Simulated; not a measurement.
# Ag3GeI, HSE06: a self-consistent calculation at fixed positions

Program: an electronic-structure code (development build), plane waves with its own PAW datasets. The cell is a known structure type with other elements put in, at an estimated volume. It was generated, and needn't be a real material.

## Input

Lengths are in Å, energies in eV and positions fractional. Keys for the starting density, mixing and convergence are left out.

```yaml
crystal:
  lattice:
    - [4.782126, 0.0, 0.0]
    - [0.0, 4.782126, 0.0]
    - [0.0, 0.0, 4.782126]
  atoms:
    - { symbol: Ag, position: [0.53, 0.8895, 0.0175] }
    - { symbol: Ag, position: [0.0175, 0.53, 0.8895] }
    - { symbol: Ag, position: [0.8895, 0.0175, 0.53] }
    - { symbol: Ge, position: [0.0319, 0.0319, 0.0319] }
    - { symbol: I, position: [0.5, 0.5, 0.5] }
kpoints:
  mp_grid: { grid: [2, 2, 2], shift: [0, 0, 0] }
magnetization:
  spin_polarized: false
scf:
  occupations: { method: gaussian, width: 0.0553 }
hamiltonian:
  pseudopotentials: { kind: paw }
  xc: hse06
basis:
  ecutwfc: 420
```

## Result

The hybrid ran on the mesh above. Its free energy and density were then corrected to a 4×4×4 mesh, by adding the change that a PBE run showed between the two meshes.

- Free energy: -34592.9123 eV per cell, -6918.5825 eV per atom (its zero depends on the PAW datasets)
- Valence electrons: 88
- k-points at the start of the run: 4
- Spin: not polarised

Electrons near each atom are the smooth valence density's integral over a sphere (radii in Å: Ag 1.40, Ge 1.40, I 1.40). The spheres may overlap, only waves up to 11 Å⁻¹ are summed, and the values aren't ionic charges.

| Atom | Electrons |
|---|---|
| Ag 1 | 18.17 |
| Ag 2 | 18.17 |
| Ag 3 | 18.17 |
| Ge 4 | 13.28 |
| I 5 | 15.07 |

Long-wave Fourier components of the smooth valence density, as its integral over the cell times exp(-iG·r), in electrons:

| h k l | d, Å | Re | Im |
|---|---|---|---|
| 0 0 1 | 4.782 | 10.5 | 9.06 |
| 0 1 0 | 4.782 | 10.5 | 9.06 |
| 1 0 0 | 4.782 | 10.5 | 9.06 |
| 0 1 1 | 3.381 | 6.95 | 0.92 |
| 0 1 -1 | 3.381 | 8.57 | 19.3 |
| 1 0 1 | 3.381 | 6.95 | 0.92 |
| 1 0 -1 | 3.381 | 8.57 | -19.3 |
| 1 1 0 | 3.381 | 6.95 | 0.92 |
| 1 -1 0 | 3.381 | 8.57 | 19.3 |
| 1 1 1 | 2.761 | -34.6 | -18.8 |
| 1 1 -1 | 2.761 | -25.0 | -6.98 |
| 1 -1 1 | 2.761 | -25.0 | -6.98 |
| 1 -1 -1 | 2.761 | -25.0 | 6.98 |
| 0 0 2 | 2.391 | 37.4 | 0.86 |

This state isn't known to be the ground state.
